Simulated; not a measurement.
# Ru2F4, a composed functional: a self-consistent calculation at fixed positions

Program: an electronic-structure code (development build), plane waves with its own PAW datasets. The cell is a known structure type with other elements put in, then strained and with its atoms displaced. It was generated, and needn't be a real material.

## Input

Lengths are in Å, energies in eV and positions fractional. Keys for the starting density, mixing and convergence are left out.

```yaml
crystal:
  lattice:
    - [4.835893, 0.059711, -0.011765]
    - [0.059021, 4.84896, 0.002439]
    - [-0.008112, 0.001701, 3.37266]
  atoms:
    - { symbol: Ru, position: [0.999333, 0.00375, 0.989139] }
    - { symbol: Ru, position: [0.50271, 0.491403, 0.467845] }
    - { symbol: F, position: [0.321197, 0.311588, 0.965578] }
    - { symbol: F, position: [0.666727, 0.703376, 0.996938] }
    - { symbol: F, position: [0.806632, 0.206367, 0.500221] }
    - { symbol: F, position: [0.171163, 0.790785, 0.521207] }
kpoints:
  mp_grid: { grid: [4, 4, 5], shift: [0.0, 0.0, 0.5] }
magnetization:
  spin_polarized: false
scf:
  occupations: { method: methfessel_paxton, width: 0.1127 }
  lower_state_search: "off"
hamiltonian:
  pseudopotentials: { kind: paw }
  xc: { exchange: { pbe: 0.18, b88: 0.82 }, correlation: lda }
basis:
  ecutwfc: 420
```

## Result

- Free energy: -15153.4881 eV per cell, -2525.5814 eV per atom (its zero depends on the PAW datasets)
- Energy extrapolated to zero smearing: -15153.4888 eV per cell
- Valence electrons: 60
- k-points at the start of the run: 42
- Spin: not polarised

Electrons near each atom are the smooth valence density's integral over a sphere (radii in Å: Ru 1.40, F 0.96). The spheres may overlap, only waves up to 11 Å⁻¹ are summed, and the values aren't ionic charges.

| Atom | Electrons |
|---|---|
| Ru 1 | 14.87 |
| Ru 2 | 15.07 |
| F 3 | 6.73 |
| F 4 | 6.72 |
| F 5 | 6.76 |
| F 6 | 6.74 |

Long-wave Fourier components of the smooth valence density, as its integral over the cell times exp(-iG·r), in electrons:

| h k l | d, Å | Re | Im |
|---|---|---|---|
| 0 1 0 | 4.848 | -0.89 | -0.75 |
| 1 0 0 | 4.835 | -0.69 | 0.41 |
| 1 1 0 | 3.466 | 24.9 | 1.16 |
| 1 -1 0 | 3.382 | 23.5 | -0.03 |
| 0 0 1 | 3.373 | 0.10 | 0.71 |
| 1 0 -1 | 2.772 | 7.15 | -2.75 |
| 0 1 1 | 2.770 | 11.8 | 2.70 |
| 0 1 -1 | 2.767 | 11.4 | -1.58 |
| 1 0 1 | 2.760 | 10.2 | 1.69 |
| 0 2 0 | 2.424 | -0.05 | 1.03 |
| 1 1 -1 | 2.420 | -14.7 | -0.05 |
| 2 0 0 | 2.417 | 3.95 | -1.48 |
| 1 1 1 | 2.414 | -16.2 | -2.32 |
| 1 -1 -1 | 2.393 | 16.1 | 2.38 |

This state isn't known to be the ground state.
